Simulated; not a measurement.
# Pr8Ge6, a composed functional: a self-consistent calculation at fixed positions

Program: an electronic-structure code (development build), plane waves with its own PAW datasets. The cell is a slab in vacuum. It was generated, and needn't be a real material.

## Input

Lengths are in Å, energies in eV and positions fractional. Keys for the starting density, mixing and convergence are left out.

```yaml
crystal:
  lattice:
    - [8.053037, 0.0, 0.0]
    - [-2.725498, 7.748816, 0.0]
    - [0.0, 0.0, 22.7989319]
  atoms:
    - { symbol: Pr, position: [0.407068, 0.449419, 0.59288909] }
    - { symbol: Pr, position: [0.927951, 0.453257, 0.50212319] }
    - { symbol: Pr, position: [0.644123, 0.019785, 0.40265112] }
    - { symbol: Pr, position: [0.204485, 0.892679, 0.55543043] }
    - { symbol: Pr, position: [0.150103, 0.66169, 0.37282448] }
    - { symbol: Pr, position: [0.161317, 0.215585, 0.42722314] }
    - { symbol: Pr, position: [0.703497, 0.847047, 0.53989413] }
    - { symbol: Pr, position: [0.593196, 0.423541, 0.40506619] }
    - { symbol: Ge, position: [0.874266, 0.638641, 0.62717552] }
    - { symbol: Ge, position: [0.882348, 0.28826, 0.37590099] }
    - { symbol: Ge, position: [0.351078, 0.628898, 0.47598036] }
    - { symbol: Ge, position: [0.035671, 0.182777, 0.59085927] }
    - { symbol: Ge, position: [0.910101, 0.83405, 0.43426748] }
    - { symbol: Ge, position: [0.543923, 0.198769, 0.51083799] }
kpoints:
  mp_grid: { grid: [3, 3, 1], shift: [0.5, 0.0, 0.0] }
magnetization:
  spin_polarized: false
scf:
  occupations: { method: cold, width: 0.0178 }
  lower_state_search: "off"
hamiltonian:
  pseudopotentials: { kind: paw }
  xc: { exchange: { b88: 0.76, slater: 0.24 }, correlation: pbe }
efield:
  axis: 3
  dipole_correction: true
  amplitude: 0.148
basis:
  ecutwfc: 420
```

## Result

- Free energy: -80795.6000 eV per cell, -5771.1143 eV per atom (its zero depends on the PAW datasets)
- Energy extrapolated to zero smearing: -80795.5981 eV per cell
- Valence electrons: 188
- k-points at the start of the run: 5
- Spin: not polarised

Electrons near each atom are the smooth valence density's integral over a sphere (radii in Å: Pr 1.40, Ge 1.40). The spheres may overlap, only waves up to 11 Å⁻¹ are summed, and the values aren't ionic charges.

| Atom | Electrons |
|---|---|
| Pr 1 | 10.35 |
| Pr 2 | 10.38 |
| Pr 3 | 10.55 |
| Pr 4 | 10.32 |
| Pr 5 | 10.41 |
| Pr 6 | 10.40 |
| Pr 7 | 10.36 |
| Pr 8 | 10.41 |
| Ge 9 | 12.57 |
| Ge 10 | 13.21 |
| Ge 11 | 12.85 |
| Ge 12 | 12.65 |
| Ge 13 | 12.84 |
| Ge 14 | 12.82 |

Long-wave Fourier components of the smooth valence density, as the integral over the cell of the density times exp(-iG·r), in electrons:

| h k l | d, Å | Re | Im |
|---|---|---|---|
| 0 0 1 | 22.799 | -161 | -13.6 |
| 0 0 2 | 11.399 | 93.8 | 19.3 |
| 0 1 0 | 7.749 | -12.9 | -5.21 |
| 0 0 3 | 7.600 | -20.3 | -14.8 |
| 1 0 0 | 7.597 | 19.7 | 10.8 |
| 0 1 1 | 7.337 | 1.09 | 3.20 |
| 0 1 -1 | 7.337 | 15.9 | 5.24 |
| 1 0 1 | 7.207 | -8.57 | -7.63 |
| 1 0 -1 | 7.207 | -16.9 | -7.49 |
| 1 -1 0 | 6.636 | -0.47 | 1.37 |
| 0 1 2 | 6.408 | 10.7 | -0.62 |
| 0 1 -2 | 6.408 | -7.93 | -1.93 |
| 1 -1 1 | 6.372 | 7.75 | 16.0 |
| 1 -1 -1 | 6.372 | -9.89 | -19.7 |

This state isn't known to be the ground state. Spin polarisation was switched off, and a magnetic state may lie much lower.
